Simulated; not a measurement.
# Cl4Bi2Ag2S2, PBE: a self-consistent calculation at fixed positions

Program: an electronic-structure code (development build), plane waves with its own PAW datasets. The cell matches entry 1509234 of the Crystallography Open Database, at 1.036 times its volume per atom.

## Input

Lengths are in Å, energies in eV and positions fractional. Keys for the starting density, mixing and convergence are left out.

```yaml
crystal:
  lattice:
    - [4.01822, 0.0, 0.0]
    - [2.00911, -6.937527, 0.0]
    - [0.0, 0.0, -8.928929]
  atoms:
    - { symbol: Cl, position: [0.34378, 0.31244, 0.43785] }
    - { symbol: Cl, position: [0.65622, 0.68756, 0.93785] }
    - { symbol: Cl, position: [0.65622, 0.68756, 0.56215] }
    - { symbol: Cl, position: [0.34378, 0.31244, 0.06215] }
    - { symbol: Bi, position: [0.29152, 0.41696, 0.75] }
    - { symbol: Bi, position: [0.70848, 0.58304, 0.25] }
    - { symbol: Ag, position: [0.0, 0.0, 0.5] }
    - { symbol: Ag, position: [0.0, 0.0, 0.0] }
    - { symbol: S, position: [0.91903, 0.16194, 0.75] }
    - { symbol: S, position: [0.08097, 0.83806, 0.25] }
kpoints:
  mp_grid: { grid: [5, 3, 2], shift: [0.0, 0.5, 0.0] }
magnetization:
  spin_polarized: false
scf:
  occupations: { method: fermi_dirac, width: 0.0419 }
  lower_state_search: "off"
hamiltonian:
  pseudopotentials: { kind: paw }
  xc: pbe
basis:
  ecutwfc: 420
```

## Result

- Free energy: -46102.4025 eV per cell, -4610.2402 eV per atom (its zero depends on the PAW datasets)
- Energy extrapolated to zero smearing: -46102.4025 eV per cell
- Valence electrons: 108
- k-points at the start of the run: 16
- Spin: not polarised

Electrons near each atom are the smooth valence density's integral over a sphere (radii in Å: Cl 1.28, Bi 1.40, Ag 1.40, S 1.32). The spheres may overlap, only waves up to 11 Å⁻¹ are summed, and the values aren't ionic charges.

| Atom | Electrons |
|---|---|
| Cl 1 | 6.16 |
| Cl 2 | 6.16 |
| Cl 3 | 6.16 |
| Cl 4 | 6.16 |
| Bi 5 | 12.54 |
| Bi 6 | 12.54 |
| Ag 7 | 17.94 |
| Ag 8 | 17.94 |
| S 9 | 5.33 |
| S 10 | 5.33 |

Long-wave Fourier components of the smooth valence density, as its integral over the cell times exp(-iG·r), in electrons:

| h k l | d, Å | Re | Im |
|---|---|---|---|
| 0 1 0 | 6.938 | 8.54 | 0.00 |
| 0 1 1 | 5.478 | 11.7 | 0.00 |
| 0 1 -1 | 5.478 | -11.7 | 0.00 |
| 0 0 2 | 4.465 | 16.3 | 0.00 |
| 1 0 0 | 3.860 | 20.4 | 0.00 |
| 1 1 0 | 3.860 | 20.4 | 0.00 |
| 0 1 2 | 3.754 | 36.7 | 0.00 |
| 0 1 -2 | 3.754 | 36.7 | 0.00 |
| 1 0 1 | 3.543 | 8.84 | 0.00 |
| 1 0 -1 | 3.543 | -8.84 | 0.00 |
| 1 1 1 | 3.543 | -8.84 | 0.00 |
| 1 1 -1 | 3.543 | 8.84 | 0.00 |
| 0 2 0 | 3.469 | 21.9 | 0.00 |
| 0 2 1 | 3.233 | -5.14 | 0.00 |

This state isn't known to be the ground state.
